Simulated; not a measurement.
# Pt3BLu, r2SCAN: a self-consistent calculation at fixed positions

Program: an electronic-structure code (development build), plane waves with its own PAW datasets. The cell is a known structure type with other elements put in, then strained and with its atoms displaced. It was generated, and needn't be a real material.

## Input

Lengths are in Å, energies in eV and positions fractional. Keys for the starting density, mixing and convergence are left out.

```yaml
crystal:
  lattice:
    - [3.904767, 0.061613, -0.060272]
    - [0.061613, 3.901538, 0.057016]
    - [-0.076354, 0.072229, 5.090358]
  atoms:
    - { symbol: Pt, position: [0.998081, 0.505873, 0.495798] }
    - { symbol: Pt, position: [0.500039, 0.99547, 0.503214] }
    - { symbol: B, position: [0.500022, 0.49303, 0.666052] }
    - { symbol: Lu, position: [0.006461, 0.002803, 0.999271] }
    - { symbol: Pt, position: [0.499318, 0.497075, 0.113636] }
kpoints:
  mp_grid: { grid: [5, 5, 4], shift: [0.0, 0.5, 0.5] }
magnetization:
  spin_polarized: false
scf:
  occupations: { method: fermi_dirac }
  lower_state_search: "off"
hamiltonian:
  pseudopotentials: { kind: paw }
  xc: r2scan
basis:
  ecutwfc: 500
```

## Result

- Free energy: -52515.1686 eV per cell, -10503.0337 eV per atom (its zero depends on the PAW datasets)
- Energy extrapolated to zero smearing: -52515.1524 eV per cell
- Valence electrons: 82
- k-points at the start of the run: 50
- Spin: not polarised

Electrons near each atom are the smooth valence density's integral over a sphere (radii in Å: Pt 1.40, B 1.15, Lu 1.40). The spheres may overlap, only waves up to 11 Å⁻¹ are summed, and the values aren't ionic charges.

| Atom | Electrons |
|---|---|
| Pt 1 | 17.32 |
| Pt 2 | 17.32 |
| B 3 | 3.17 |
| Lu 4 | 22.87 |
| Pt 5 | 17.27 |

Long-wave Fourier components of the smooth valence density, as its integral over the cell times exp(-iG·r), in electrons:

| h k l | d, Å | Re | Im |
|---|---|---|---|
| 0 0 1 | 5.087 | 1.72 | -7.82 |
| 1 0 0 | 3.902 | 4.40 | -0.70 |
| 0 1 0 | 3.899 | 4.45 | 0.20 |
| 1 0 -1 | 3.144 | 9.65 | -6.58 |
| 0 1 1 | 3.139 | 9.57 | 5.55 |
| 0 1 -1 | 3.051 | 9.63 | -7.74 |
| 1 0 1 | 3.050 | 9.48 | 4.67 |
| 1 1 0 | 2.804 | 7.45 | -0.71 |
| 1 -1 0 | 2.715 | 7.40 | -0.75 |
| 0 0 2 | 2.543 | 34.5 | -9.71 |
| 1 1 -1 | 2.457 | 38.5 | 4.09 |
| 1 1 1 | 2.454 | 38.6 | -5.51 |
| 1 -1 -1 | 2.438 | 38.3 | 4.52 |
| 1 -1 1 | 2.354 | 36.7 | -4.82 |

This state isn't known to be the ground state.
